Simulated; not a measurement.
# K2In2Te4, PBE: a self-consistent calculation at fixed positions

Program: an electronic-structure code (development build), plane waves with its own PAW datasets. The cell is strained, with displaced atoms. It was generated, and needn't be a real material.

## Input

Lengths are in Å, energies in eV and positions fractional. Keys for the starting density, mixing and convergence are left out.

```yaml
crystal:
  lattice:
    - [-4.226847, 4.20121, 3.501374]
    - [4.264867, -4.280934, 3.639827]
    - [4.154938, 4.209025, -3.59512]
  atoms:
    - { symbol: K, position: [0.238019, 0.202964, 0.93976] }
    - { symbol: K, position: [0.713232, 0.715459, 0.996593] }
    - { symbol: In, position: [0.756656, 0.249393, 0.503997] }
    - { symbol: In, position: [0.208122, 0.735223, 0.492665] }
    - { symbol: Te, position: [0.19661, 0.3285, 0.49692] }
    - { symbol: Te, position: [0.253873, 0.779324, 0.108861] }
    - { symbol: Te, position: [0.8528, 0.678071, 0.466178] }
    - { symbol: Te, position: [0.674569, 0.188401, 0.866737] }
kpoints:
  mp_grid: { grid: [4, 4, 3], shift: [0.0, 0.0, 0.0] }
magnetization:
  spin_polarized: false
scf:
  occupations: { method: fermi_dirac }
  lower_state_search: "off"
hamiltonian:
  pseudopotentials: { kind: paw }
  xc: pbe
basis:
  ecutwfc: 420
```

## Result

- Free energy: -42193.8890 eV per cell, -5274.2361 eV per atom (its zero depends on the PAW datasets)
- Energy extrapolated to zero smearing: -42193.8878 eV per cell
- Valence electrons: 108
- k-points at the start of the run: 26
- Spin: not polarised

Electrons near each atom are the smooth valence density's integral over a sphere (radii in Å: K 1.40, In 1.40, Te 1.40). The spheres may overlap, only waves up to 11 Å⁻¹ are summed, and the values aren't ionic charges.

| Atom | Electrons |
|---|---|
| K 1 | 7.87 |
| K 2 | 7.87 |
| In 3 | 11.38 |
| In 4 | 11.81 |
| Te 5 | 14.16 |
| Te 6 | 14.12 |
| Te 7 | 14.47 |
| Te 8 | 14.14 |

Long-wave Fourier components of the smooth valence density, as the integral over the cell of the density times exp(-iG·r), in electrons:

| h k l | d, Å | Re | Im |
|---|---|---|---|
| 1 -1 0 | 6.000 | -18.9 | -8.36 |
| 0 0 1 | 5.899 | -14.8 | 1.02 |
| 0 1 -1 | 5.503 | -4.35 | -1.72 |
| 0 1 0 | 5.473 | -5.06 | 1.13 |
| 1 0 -1 | 5.418 | -7.43 | 5.85 |
| 1 0 0 | 5.384 | 8.08 | -3.29 |
| 1 -1 -1 | 4.209 | 2.64 | -0.59 |
| 1 -1 1 | 4.204 | -1.53 | -0.64 |
| 1 1 -1 | 3.570 | 13.4 | -5.87 |
| 1 -2 1 | 3.380 | 30.4 | 0.99 |
| 1 -2 0 | 3.374 | -26.5 | 1.56 |
| 0 1 -2 | 3.331 | -27.9 | 3.02 |
| 2 -1 -1 | 3.321 | -29.5 | 6.44 |
| 1 0 -2 | 3.313 | 28.3 | -2.16 |

This state isn't known to be the ground state.
